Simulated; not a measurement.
# LiW2F6Ga, a composed functional: a self-consistent calculation at fixed positions

Program: an electronic-structure code (development build), plane waves with its own PAW datasets. The cell is a known structure type with other elements put in, at an estimated volume. It was generated, and needn't be a real material.

## Input

Lengths are in Å, energies in eV and positions fractional. Keys for the starting density, mixing and convergence are left out.

```yaml
crystal:
  lattice:
    - [2.743405, 4.751714, 0.0]
    - [-2.743405, 4.751714, 0.0]
    - [0.0, 0.0, 4.465661]
  atoms:
    - { symbol: Li, position: [0.0, 0.0, 0.5] }
    - { symbol: W, position: [0.3333, 0.3333, 0.2699] }
    - { symbol: W, position: [0.6666, 0.6667, 0.7301] }
    - { symbol: F, position: [0.1388, 0.1392, 0.7618] }
    - { symbol: F, position: [0.722, 0.1388, 0.7618] }
    - { symbol: F, position: [0.1392, 0.722, 0.7618] }
    - { symbol: F, position: [0.278, 0.8608, 0.2382] }
    - { symbol: F, position: [0.8608, 0.8612, 0.2382] }
    - { symbol: F, position: [0.8612, 0.278, 0.2382] }
    - { symbol: Ga, position: [0.0, 0.0, 0.0] }
kpoints:
  mp_grid: { grid: [4, 4, 4], shift: [0.0, 0.0, 0.0] }
magnetization:
  spin_polarized: false
scf:
  occupations: { method: fermi_dirac }
  lower_state_search: "off"
hamiltonian:
  pseudopotentials: { kind: paw }
  xc: { exchange: r2scan, correlation: pbe }
basis:
  ecutwfc: 500
```

## Result

- Free energy: -29627.9217 eV per cell, -2962.7922 eV per atom (its zero depends on the PAW datasets)
- Energy extrapolated to zero smearing: -29627.7773 eV per cell
- Valence electrons: 86
- k-points at the start of the run: 24
- Spin: not polarised

Electrons near each atom are the smooth valence density's integral over a sphere (radii in Å: Li 1.40, W 1.40, F 0.96, Ga 1.40). The spheres may overlap, only waves up to 11 Å⁻¹ are summed, and the values aren't ionic charges.

| Atom | Electrons |
|---|---|
| Li 1 | 6.94 |
| W 2 | 11.76 |
| W 3 | 11.76 |
| F 4 | 6.90 |
| F 5 | 6.90 |
| F 6 | 6.90 |
| F 7 | 6.90 |
| F 8 | 6.90 |
| F 9 | 6.90 |
| Ga 10 | 17.08 |

Long-wave Fourier components of the smooth valence density, as its integral over the cell times exp(-iG·r), in electrons:

| h k l | d, Å | Re | Im |
|---|---|---|---|
| 0 1 0 | 4.752 | 16.8 | 0.00 |
| 1 0 0 | 4.752 | 16.8 | 0.00 |
| 1 1 0 | 4.752 | 16.8 | 0.00 |
| 0 0 1 | 4.466 | 8.51 | 0.00 |
| 0 1 1 | 3.254 | 1.95 | 0.00 |
| 0 1 -1 | 3.254 | 16.7 | 0.00 |
| 1 0 1 | 3.254 | 1.96 | 0.00 |
| 1 0 -1 | 3.254 | 16.7 | 0.00 |
| 1 1 1 | 3.254 | 16.7 | 0.00 |
| 1 1 -1 | 3.254 | 1.96 | 0.00 |
| 1 2 0 | 2.743 | 15.9 | 0.05 |
| 1 -1 0 | 2.743 | 15.9 | 0.05 |
| 2 1 0 | 2.743 | 15.9 | -0.04 |
| 0 2 0 | 2.376 | -7.73 | 0.00 |

This state isn't known to be the ground state.
